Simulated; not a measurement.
# Sn3Ca6H4YPd2, PBE: a self-consistent calculation at fixed positions

Program: an electronic-structure code (development build), plane waves with its own PAW datasets. The cell is a stack of two films. It was generated, and needn't be a real material.

## Input

Lengths are in Å, energies in eV and positions fractional. Keys for the starting density, mixing and convergence are left out.

```yaml
crystal:
  lattice:
    - [5.120393, -0.00502, -8.1e-05]
    - [0.007013, -7.19791, 0.040254]
    - [-0.000164, -0.058309, 10.256033]
  atoms:
    - { symbol: Sn, position: [0.642339, 0.065251, 0.488678] }
    - { symbol: Sn, position: [0.242621, 0.568188, 0.243851] }
    - { symbol: Ca, position: [0.674735, 0.809983, 0.090116] }
    - { symbol: Ca, position: [0.235543, 0.814826, 0.629695] }
    - { symbol: Ca, position: [0.692847, 0.646951, 0.462301] }
    - { symbol: Ca, position: [0.215856, 0.981552, 0.287813] }
    - { symbol: Ca, position: [0.228318, 0.335864, 0.598498] }
    - { symbol: Ca, position: [0.659892, 0.27138, 0.152458] }
    - { symbol: H, position: [0.925168, 0.05045, 0.132376] }
    - { symbol: H, position: [0.412864, 0.577616, 0.645875] }
    - { symbol: H, position: [0.950168, 0.567756, 0.649462] }
    - { symbol: H, position: [0.428971, 0.081229, 0.086488] }
    - { symbol: "Y", position: [0.072426, 0.189079, 0.854831] }
    - { symbol: Pd, position: [0.473709, 0.913676, 0.855774] }
    - { symbol: Pd, position: [0.503, 0.443315, 0.844859] }
    - { symbol: Sn, position: [0.072818, 0.667986, 0.852732] }
kpoints:
  mp_grid: { grid: [4, 3, 2], shift: [0.5, 0.0, 0.0] }
magnetization:
  spin_polarized: false
scf:
  occupations: { method: fermi_dirac }
  lower_state_search: "off"
hamiltonian:
  pseudopotentials: { kind: paw }
  xc: pbe
basis:
  ecutwfc: 420
```

## Result

- Free energy: -46834.4120 eV per cell, -2927.1508 eV per atom (its zero depends on the PAW datasets)
- Energy extrapolated to zero smearing: -46834.2942 eV per cell
- Valence electrons: 153
- k-points at the start of the run: 12
- Spin: not polarised

Electrons near each atom are the smooth valence density's integral over a sphere (radii in Å: Sn 1.40, Ca 1.40, H 0.66, Y 1.40, Pd 1.40). The spheres may overlap, only waves up to 11 Å⁻¹ are summed, and the values aren't ionic charges.

| Atom | Electrons |
|---|---|
| Sn 1 | 12.29 |
| Sn 2 | 12.25 |
| Ca 3 | 8.49 |
| Ca 4 | 8.74 |
| Ca 5 | 8.44 |
| Ca 6 | 8.48 |
| Ca 7 | 8.55 |
| Ca 8 | 8.50 |
| H 9 | 0.67 |
| H 10 | 0.70 |
| H 11 | 0.64 |
| H 12 | 0.67 |
| Y 13 | 8.76 |
| Pd 14 | 17.24 |
| Pd 15 | 17.14 |
| Sn 16 | 12.24 |

Long-wave Fourier components of the smooth valence density, as its integral over the cell times exp(-iG·r), in electrons:

| h k l | d, Å | Re | Im |
|---|---|---|---|
| 0 0 1 | 10.255 | 10.1 | 20.9 |
| 0 1 0 | 7.198 | 0.54 | 13.3 |
| 0 1 1 | 5.923 | -6.37 | -0.82 |
| 0 1 -1 | 5.860 | -2.76 | 6.50 |
| 0 0 2 | 5.128 | -12.1 | 22.7 |
| 1 0 0 | 5.120 | -27.1 | -15.9 |
| 1 0 -1 | 4.581 | -16.1 | 5.84 |
| 1 0 1 | 4.581 | 5.93 | -5.71 |
| 0 1 2 | 4.199 | 5.88 | -2.95 |
| 1 1 0 | 4.176 | 0.79 | 9.12 |
| 1 -1 0 | 4.168 | -11.3 | 5.81 |
| 0 1 -2 | 4.154 | 18.9 | -2.09 |
| 1 1 1 | 3.877 | 9.10 | -6.46 |
| 1 -1 -1 | 3.870 | -2.13 | -2.14 |

This state isn't known to be the ground state.
